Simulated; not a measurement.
# BeRu, HSE06: a self-consistent calculation at fixed positions

Program: an electronic-structure code (development build), plane waves with its own PAW datasets. The cell is a known structure type with other elements put in, then strained and with its atoms displaced. It was generated, and needn't be a real material.

## Input

Lengths are in Å, energies in eV and positions fractional. Keys for the starting density, mixing and convergence are left out.

```yaml
crystal:
  lattice:
    - [2.829094, -0.019048, 0.041995]
    - [-0.019048, 2.870224, -0.020976]
    - [0.041995, -0.020976, 2.799191]
  atoms:
    - { symbol: Be, position: [0.543582, 0.521715, 0.511703] }
    - { symbol: Ru, position: [0.003093, 0.004879, 0.009649] }
kpoints:
  mp_grid: { grid: [4, 4, 4], shift: [0, 0, 0] }
magnetization:
  spin_polarized: false
scf:
  occupations: { method: cold, width: 0.0125 }
hamiltonian:
  pseudopotentials: { kind: paw }
  xc: hse06
basis:
  ecutwfc: 420
```

## Result

The hybrid ran on the mesh above. Its free energy and density were then corrected to a 6×6×6 mesh, by adding the change that a PBE run showed between the two meshes.

- Free energy: -5973.3897 eV per cell, -2986.6948 eV per atom (its zero depends on the PAW datasets)
- Valence electrons: 18
- k-points at the start of the run: 36
- Spin: not polarised

Electrons near each atom are the smooth valence density's integral over a sphere (radii in Å: Be 1.31, Ru 1.40). The spheres may overlap, only waves up to 11 Å⁻¹ are summed, and the values aren't ionic charges.

| Atom | Electrons |
|---|---|
| Be 1 | 2.35 |
| Ru 2 | 15.28 |

Long-wave Fourier components of the smooth valence density, as its integral over the cell times exp(-iG·r), in electrons:

| h k l | d, Å | Re | Im |
|---|---|---|---|
| 0 1 0 | 2.870 | 8.72 | -0.20 |
| 1 0 0 | 2.828 | 8.62 | -0.01 |
| 0 0 1 | 2.798 | 8.50 | -0.51 |
| 1 -1 0 | 2.028 | 5.92 | 0.05 |
| 1 0 1 | 2.019 | 5.85 | -0.50 |
| 0 1 -1 | 2.018 | 5.87 | 0.17 |
| 1 1 0 | 2.001 | 5.74 | -0.32 |
| 0 1 1 | 1.989 | 5.68 | -0.53 |
| 1 0 -1 | 1.960 | 5.51 | 0.21 |
| 1 -1 1 | 1.667 | 4.11 | -0.21 |
| 1 1 1 | 1.636 | 3.92 | -0.46 |
| 1 1 -1 | 1.619 | 3.84 | 0.02 |
| 1 -1 -1 | 1.618 | 3.83 | 0.26 |
| 0 2 0 | 1.435 | 2.65 | -0.15 |

This state isn't known to be the ground state.
